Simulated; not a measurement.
# Cs4Na2V2Cl12, PBE: a self-consistent calculation at fixed positions

Program: an electronic-structure code (development build), plane waves with its own PAW datasets. The cell is strained, with displaced atoms. It was generated, and needn't be a real material.

## Input

Lengths are in Å, energies in eV and positions fractional. Keys for the starting density, mixing and convergence are left out.

```yaml
crystal:
  lattice:
    - [-5.30273, 0.146048, 5.389934]
    - [5.265212, 0.206555, 5.352417]
    - [0.060507, 10.223133, 0.352604]
  atoms:
    - { symbol: Cs, position: [0.021097, 0.490941, 0.204125] }
    - { symbol: Cs, position: [0.467368, 0.986756, 0.760968] }
    - { symbol: Cs, position: [0.022386, 0.509466, 0.753216] }
    - { symbol: Cs, position: [0.4609, 0.977448, 0.251265] }
    - { symbol: Na, position: [0.001367, 0.001313, 0.484018] }
    - { symbol: Na, position: [0.48646, 0.482972, 0.019473] }
    - { symbol: V, position: [0.999698, 0.011242, 0.040222] }
    - { symbol: V, position: [0.501336, 0.484791, 0.507896] }
    - { symbol: Cl, position: [0.238562, 0.769923, 0.005303] }
    - { symbol: Cl, position: [0.700917, 0.273449, 0.502471] }
    - { symbol: Cl, position: [0.000942, 0.01947, 0.819214] }
    - { symbol: Cl, position: [0.525775, 0.508737, 0.293597] }
    - { symbol: Cl, position: [0.285368, 0.7085, 0.464463] }
    - { symbol: Cl, position: [0.804715, 0.252568, 0.042008] }
    - { symbol: Cl, position: [0.977625, 0.027452, 0.240016] }
    - { symbol: Cl, position: [0.47239, 0.517506, 0.760455] }
    - { symbol: Cl, position: [0.27765, 0.278462, 0.501679] }
    - { symbol: Cl, position: [0.783148, 0.796875, 0.970834] }
    - { symbol: Cl, position: [0.241759, 0.257428, 0.009072] }
    - { symbol: Cl, position: [0.718941, 0.739316, 0.494841] }
kpoints:
  mp_grid: { grid: [3, 3, 2], shift: [0.5, 0.5, 0.0] }
magnetization:
  spin_polarized: false
scf:
  occupations: { method: fermi_dirac }
  lower_state_search: "off"
hamiltonian:
  pseudopotentials: { kind: paw }
  xc: pbe
basis:
  ecutwfc: 420
```

## Result

- Free energy: -44464.2425 eV per cell, -2223.2121 eV per atom (its zero depends on the PAW datasets)
- Energy extrapolated to zero smearing: -44463.8791 eV per cell
- Valence electrons: 164
- k-points at the start of the run: 10
- Spin: not polarised

Electrons near each atom are the smooth valence density's integral over a sphere (radii in Å: Cs 1.40, Na 1.40, V 1.40, Cl 1.28). The spheres may overlap, only waves up to 11 Å⁻¹ are summed, and the values aren't ionic charges.

| Atom | Electrons |
|---|---|
| Cs 1 | 6.72 |
| Cs 2 | 6.69 |
| Cs 3 | 6.68 |
| Cs 4 | 6.69 |
| Na 5 | 8.20 |
| Na 6 | 8.27 |
| V 7 | 12.45 |
| V 8 | 12.38 |
| Cl 9 | 6.24 |
| Cl 10 | 6.30 |
| Cl 11 | 6.29 |
| Cl 12 | 6.32 |
| Cl 13 | 6.27 |
| Cl 14 | 6.29 |
| Cl 15 | 6.41 |
| Cl 16 | 6.22 |
| Cl 17 | 6.26 |
| Cl 18 | 6.23 |
| Cl 19 | 6.25 |
| Cl 20 | 6.21 |

Long-wave Fourier components of the smooth valence density, as the integral over the cell of the density times exp(-iG·r), in electrons:

| h k l | d, Å | Re | Im |
|---|---|---|---|
| 0 0 1 | 10.206 | 4.27 | -7.00 |
| 1 0 0 | 7.556 | -1.14 | -5.80 |
| 0 1 0 | 7.498 | -2.11 | -2.35 |
| 0 1 1 | 6.210 | 12.4 | -4.46 |
| 1 0 1 | 6.189 | 22.7 | -5.84 |
| 1 0 -1 | 5.963 | 19.8 | 1.62 |
| 0 1 -1 | 5.888 | 16.9 | 2.34 |
| 1 1 0 | 5.362 | 37.0 | -0.52 |
| 1 -1 0 | 5.284 | 36.9 | 5.84 |
| 0 0 2 | 5.103 | 36.2 | -0.69 |
| 1 1 1 | 4.884 | -4.29 | -8.45 |
| 1 -1 -1 | 4.715 | -2.42 | 4.53 |
| 1 -1 1 | 4.669 | -0.76 | 2.22 |
| 1 1 -1 | 4.620 | 2.32 | 6.13 |

This state isn't known to be the ground state.
